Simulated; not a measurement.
# SrBi2O6, r2SCAN: a self-consistent calculation at fixed positions

Program: an electronic-structure code (development build), plane waves with its own PAW datasets. The cell matches entry 1544910 of the Crystallography Open Database, at 1.013 times its volume per atom.

## Input

Lengths are in Å, energies in eV and positions fractional. Keys for the starting density, mixing and convergence are left out.

```yaml
crystal:
  lattice:
    - [2.782559, 4.819534, 0.0]
    - [-2.782559, 4.819534, 0.0]
    - [0.0, 0.0, 5.363631]
  atoms:
    - { symbol: Sr, position: [0.0, 0.0, 0.0] }
    - { symbol: Bi, position: [0.33333, 0.33334, 0.5] }
    - { symbol: Bi, position: [0.66667, 0.66666, 0.5] }
    - { symbol: O, position: [0.6278, 0.3722, 0.2764] }
    - { symbol: O, position: [0.0, 0.6278, 0.2764] }
    - { symbol: O, position: [0.3722, 0.0, 0.2764] }
    - { symbol: O, position: [0.0, 0.3722, 0.7236] }
    - { symbol: O, position: [0.3722, 0.6278, 0.7236] }
    - { symbol: O, position: [0.6278, 0.0, 0.7236] }
kpoints:
  mp_grid: { grid: [4, 4, 4], shift: [0.0, 0.0, 0.5] }
magnetization:
  spin_polarized: false
scf:
  occupations: { method: fermi_dirac, width: 0.016 }
  lower_state_search: "off"
hamiltonian:
  pseudopotentials: { kind: paw }
  xc: r2scan
basis:
  ecutwfc: 500
```

## Result

- Free energy: -31786.5240 eV per cell, -3531.8360 eV per atom (its zero depends on the PAW datasets)
- Energy extrapolated to zero smearing: -31786.5240 eV per cell
- Valence electrons: 76
- k-points at the start of the run: 10
- Spin: not polarised

Electrons near each atom are the smooth valence density's integral over a sphere (radii in Å: Sr 1.40, Bi 1.40, O 0.95). The spheres may overlap, only waves up to 11 Å⁻¹ are summed, and the values aren't ionic charges.

| Atom | Electrons |
|---|---|
| Sr 1 | 8.01 |
| Bi 2 | 13.05 |
| Bi 3 | 13.05 |
| O 4 | 5.67 |
| O 5 | 5.67 |
| O 6 | 5.67 |
| O 7 | 5.67 |
| O 8 | 5.67 |
| O 9 | 5.67 |

Long-wave Fourier components of the smooth valence density, as its integral over the cell times exp(-iG·r), in electrons:

| h k l | d, Å | Re | Im |
|---|---|---|---|
| 0 0 1 | 5.364 | -21.3 | 0.00 |
| 0 1 0 | 4.819 | -8.32 | 0.00 |
| 1 0 0 | 4.819 | -8.32 | 0.00 |
| 1 1 0 | 4.819 | -8.32 | 0.00 |
| 0 1 1 | 3.585 | 15.3 | 0.00 |
| 0 1 -1 | 3.585 | 15.3 | 0.00 |
| 1 0 1 | 3.585 | 15.3 | 0.00 |
| 1 0 -1 | 3.585 | 15.3 | 0.00 |
| 1 1 1 | 3.585 | 15.3 | 0.00 |
| 1 1 -1 | 3.585 | 15.3 | 0.00 |
| 1 2 0 | 2.783 | 6.36 | 0.00 |
| 1 -1 0 | 2.783 | 6.36 | 0.00 |
| 2 1 0 | 2.783 | 6.36 | 0.00 |
| 0 0 2 | 2.682 | -5.58 | 0.00 |

This state isn't known to be the ground state.
